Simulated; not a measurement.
# Sb4O10, PBE: a self-consistent calculation at fixed positions

Program: an electronic-structure code (development build), plane waves with its own PAW datasets. The cell is strained, with displaced atoms. It was generated, and needn't be a real material.

## Input

Lengths are in Å, energies in eV and positions fractional. Keys for the starting density, mixing and convergence are left out.

```yaml
crystal:
  lattice:
    - [-0.101643, 4.801109, 0.183687]
    - [6.703398, -2.534952, -0.062468]
    - [1.34759, -0.229983, -5.083029]
  atoms:
    - { symbol: Sb, position: [0.326482, 0.270234, 0.704293] }
    - { symbol: Sb, position: [0.105826, 0.724574, 0.78726] }
    - { symbol: Sb, position: [0.586213, 0.727082, 0.298671] }
    - { symbol: Sb, position: [0.874853, 0.272707, 0.215415] }
    - { symbol: O, position: [0.33789, 0.587859, 0.609038] }
    - { symbol: O, position: [0.746262, 0.372435, 0.892023] }
    - { symbol: O, position: [0.61131, 0.449021, 0.331763] }
    - { symbol: O, position: [0.204657, 0.582211, 0.118641] }
    - { symbol: O, position: [0.807733, 0.814555, 0.942267] }
    - { symbol: O, position: [0.00731, 0.207369, 0.498092] }
    - { symbol: O, position: [0.18954, 0.203416, 0.039383] }
    - { symbol: O, position: [0.968565, 0.791165, 0.44079] }
    - { symbol: O, position: [0.441193, 0.001585, 0.759739] }
    - { symbol: O, position: [0.58107, 0.017757, 0.229501] }
kpoints:
  mp_grid: { grid: [4, 3, 4], shift: [0.5, 0.0, 0.5] }
magnetization:
  spin_polarized: false
scf:
  occupations: { method: fermi_dirac }
  lower_state_search: "off"
hamiltonian:
  pseudopotentials: { kind: paw }
  xc: pbe
basis:
  ecutwfc: 420
```

## Result

- Free energy: -31598.1666 eV per cell, -2257.0119 eV per atom (its zero depends on the PAW datasets)
- Energy extrapolated to zero smearing: -31598.1646 eV per cell
- Valence electrons: 120
- k-points at the start of the run: 24
- Spin: not polarised

Electrons near each atom are the smooth valence density's integral over a sphere (radii in Å: Sb 1.40, O 0.95). The spheres may overlap, only waves up to 11 Å⁻¹ are summed, and the values aren't ionic charges.

| Atom | Electrons |
|---|---|
| Sb 1 | 13.97 |
| Sb 2 | 13.72 |
| Sb 3 | 13.99 |
| Sb 4 | 15.07 |
| O 5 | 5.79 |
| O 6 | 5.82 |
| O 7 | 5.68 |
| O 8 | 5.85 |
| O 9 | 5.65 |
| O 10 | 6.22 |
| O 11 | 5.80 |
| O 12 | 5.85 |
| O 13 | 5.62 |
| O 14 | 5.81 |

Long-wave Fourier components of the smooth valence density, as its integral over the cell times exp(-iG·r), in electrons:

| h k l | d, Å | Re | Im |
|---|---|---|---|
| 0 1 0 | 6.437 | -8.06 | -1.03 |
| 0 0 1 | 5.077 | 0.78 | -3.02 |
| 0 1 1 | 4.583 | 0.53 | -0.31 |
| 1 -1 0 | 4.517 | 0.53 | 5.53 |
| 1 0 0 | 4.457 | 1.25 | -2.40 |
| 1 -1 -1 | 3.683 | -32.5 | -4.68 |
| 0 1 -1 | 3.575 | 2.53 | -4.45 |
| 1 0 1 | 3.373 | 30.4 | 5.33 |
| 1 0 -1 | 3.327 | -20.6 | -0.58 |
| 1 -2 0 | 3.228 | -4.13 | 0.54 |
| 0 2 0 | 3.219 | -32.8 | -1.75 |
| 1 1 0 | 3.164 | -2.08 | 0.78 |
| 1 -1 1 | 3.133 | 12.0 | -2.08 |
| 0 2 1 | 3.090 | -0.67 | 1.04 |

This state isn't known to be the ground state.
